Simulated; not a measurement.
# H6Co2In2, PBEsol: a self-consistent calculation at fixed positions

Program: an electronic-structure code (development build), plane waves with its own PAW datasets. The cell is a known structure type with other elements put in, at an estimated volume. It was generated, and needn't be a real material.

## Input

Lengths are in Å, energies in eV and positions fractional. Keys for the starting density, mixing and convergence are left out.

```yaml
crystal:
  lattice:
    - [2.600393, 4.50401, 0.0]
    - [-2.600393, 4.50401, 0.0]
    - [0.0, 0.0, 4.378058]
  atoms:
    - { symbol: H, position: [0.2964, 0.8518, 0.5] }
    - { symbol: H, position: [0.8518, 0.8518, 0.5] }
    - { symbol: H, position: [0.8518, 0.2964, 0.5] }
    - { symbol: Co, position: [0.0, 0.0, 0.25594] }
    - { symbol: Co, position: [0.0, 0.0, 0.74406] }
    - { symbol: In, position: [0.3333, 0.3334, 0.5] }
    - { symbol: In, position: [0.6667, 0.6666, 0.0] }
    - { symbol: H, position: [0.7036, 0.1482, 0.0] }
    - { symbol: H, position: [0.1482, 0.1482, 0.0] }
    - { symbol: H, position: [0.1482, 0.7036, 0.0] }
kpoints:
  mp_grid: { grid: [4, 4, 4], shift: [0.0, 0.0, 0.0] }
magnetization:
  spin_polarized: false
scf:
  occupations: { method: fermi_dirac }
  lower_state_search: "off"
hamiltonian:
  pseudopotentials: { kind: paw }
  xc: pbesol
basis:
  ecutwfc: 420
```

## Result

- Free energy: -21328.5658 eV per cell, -2132.8566 eV per atom (its zero depends on the PAW datasets)
- Energy extrapolated to zero smearing: -21328.4674 eV per cell
- Valence electrons: 66
- k-points at the start of the run: 21
- Spin: not polarised

Electrons near each atom are the smooth valence density's integral over a sphere (radii in Å: H 0.66, Co 1.39, In 1.40). The spheres may overlap, only waves up to 11 Å⁻¹ are summed, and the values aren't ionic charges.

| Atom | Electrons |
|---|---|
| H 1 | 0.64 |
| H 2 | 0.64 |
| H 3 | 0.64 |
| Co 4 | 17.42 |
| Co 5 | 17.42 |
| In 6 | 11.28 |
| In 7 | 11.28 |
| H 8 | 0.63 |
| H 9 | 0.63 |
| H 10 | 0.63 |

Long-wave Fourier components of the smooth valence density, as its integral over the cell times exp(-iG·r), in electrons:

| h k l | d, Å | Re | Im |
|---|---|---|---|
| 0 1 0 | 4.504 | 21.1 | 0.01 |
| 1 0 0 | 4.504 | 21.1 | 0.01 |
| 1 1 0 | 4.504 | 21.1 | -0.01 |
| 0 0 1 | 4.378 | -1.09 | 0.00 |
| 0 1 1 | 3.139 | -0.97 | 12.7 |
| 0 1 -1 | 3.139 | -0.97 | 12.7 |
| 1 0 1 | 3.139 | -0.97 | 12.7 |
| 1 0 -1 | 3.139 | -0.97 | 12.7 |
| 1 1 1 | 3.139 | -0.97 | -12.7 |
| 1 1 -1 | 3.139 | -0.97 | -12.7 |
| 1 2 0 | 2.600 | 35.3 | 0.00 |
| 1 -1 0 | 2.600 | 35.3 | 0.00 |
| 2 1 0 | 2.600 | 35.3 | 0.00 |
| 0 2 0 | 2.252 | 14.0 | 0.00 |

This state isn't known to be the ground state.
